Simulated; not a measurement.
# Ta2Er2O8, a composed functional +U: a self-consistent calculation at fixed positions

Program: an electronic-structure code (development build), plane waves with its own PAW datasets. The cell matches entry 1530905 of the Crystallography Open Database, at 1.041 times its volume per atom.

## Input

Lengths are in Å, energies in eV and positions fractional. Keys for the starting density, mixing and convergence are left out.

```yaml
crystal:
  lattice:
    - [5.36064917, 0.0, 0.0]
    - [0.0, 5.51569252, 0.0]
    - [-0.58001413, 0.0, 5.1385217]
  atoms:
    - { symbol: Ta, position: [0.25, 0.3049, 0.0] }
    - { symbol: Ta, position: [0.75, 0.6951, 0.0] }
    - { symbol: Er, position: [0.25, 0.7662, 0.5] }
    - { symbol: Er, position: [0.75, 0.2338, 0.5] }
    - { symbol: O, position: [0.4947, 0.4351, 0.2692] }
    - { symbol: O, position: [0.0053, 0.4351, 0.7308] }
    - { symbol: O, position: [0.5053, 0.5649, 0.7308] }
    - { symbol: O, position: [0.9947, 0.5649, 0.2692] }
    - { symbol: O, position: [0.0981, 0.0832, 0.2507] }
    - { symbol: O, position: [0.4019, 0.0832, 0.7493] }
    - { symbol: O, position: [0.9019, 0.9168, 0.7493] }
    - { symbol: O, position: [0.5981, 0.9168, 0.2507] }
kpoints:
  mp_grid: { grid: [4, 3, 4], shift: [0.0, 0.0, 0.5] }
magnetization:
  spin_polarized: false
scf:
  occupations: { method: gaussian, width: 0.1454 }
hamiltonian:
  pseudopotentials: { kind: paw }
  xc:
    exchange: { pbe: { weight: 1.0, kappa: 0.784, mu: 0.1926 } }
    correlation: pbe
  hubbard:
    projectors: all-electron-ortho-atomic
    sites: [{ species: Er, l: f, u_eff: 6.14 }]
basis:
  ecutwfc: 420
```

## Result

- Free energy: -48417.3317 eV per cell, -4034.7776 eV per atom (its zero depends on the PAW datasets)
- Energy extrapolated to zero smearing: -48417.2648 eV per cell
- Valence electrons: 118
- k-points at the start of the run: 16
- Spin: not polarised

Electrons near each atom are the smooth valence density's integral over a sphere (radii in Å: Ta 1.40, Er 1.40, O 0.95). The spheres may overlap, only waves up to 11 Å⁻¹ are summed, and the values aren't ionic charges.

| Atom | Electrons |
|---|---|
| Ta 1 | 11.49 |
| Ta 2 | 11.49 |
| Er 3 | 20.28 |
| Er 4 | 20.28 |
| O 5 | 5.79 |
| O 6 | 5.79 |
| O 7 | 5.79 |
| O 8 | 5.79 |
| O 9 | 5.65 |
| O 10 | 5.65 |
| O 11 | 5.65 |
| O 12 | 5.65 |

Eigenvalues of the Hubbard occupation matrices (for one spin):

- Er 3 4f: 0.03 0.63 1.00 1.00 1.00 1.00 1.00
- Er 4 4f: 0.03 0.63 1.00 1.00 1.00 1.00 1.00

Long-wave Fourier components of the smooth valence density, as its integral over the cell times exp(-iG·r), in electrons:

| h k l | d, Å | Re | Im |
|---|---|---|---|
| 0 1 0 | 5.516 | -3.95 | 0.00 |
| 0 0 1 | 5.138 | -20.4 | 0.00 |
| 1 1 0 | 3.832 | 11.5 | 0.00 |
| 1 -1 0 | 3.832 | -11.5 | 0.00 |
| 0 1 1 | 3.760 | -6.46 | 0.00 |
| 0 1 -1 | 3.760 | -6.46 | 0.00 |
| 1 1 -1 | 3.198 | -42.6 | 0.00 |
| 1 -1 -1 | 3.198 | 42.6 | 0.00 |
| 1 1 1 | 2.959 | -40.6 | 0.00 |
| 1 -1 1 | 2.959 | 40.6 | 0.00 |
| 0 2 0 | 2.758 | -15.7 | 0.00 |
| 2 0 0 | 2.663 | -15.8 | 0.00 |
| 0 0 2 | 2.569 | 4.75 | 0.00 |
| 2 0 -1 | 2.481 | 27.0 | 0.00 |

This state isn't known to be the ground state.
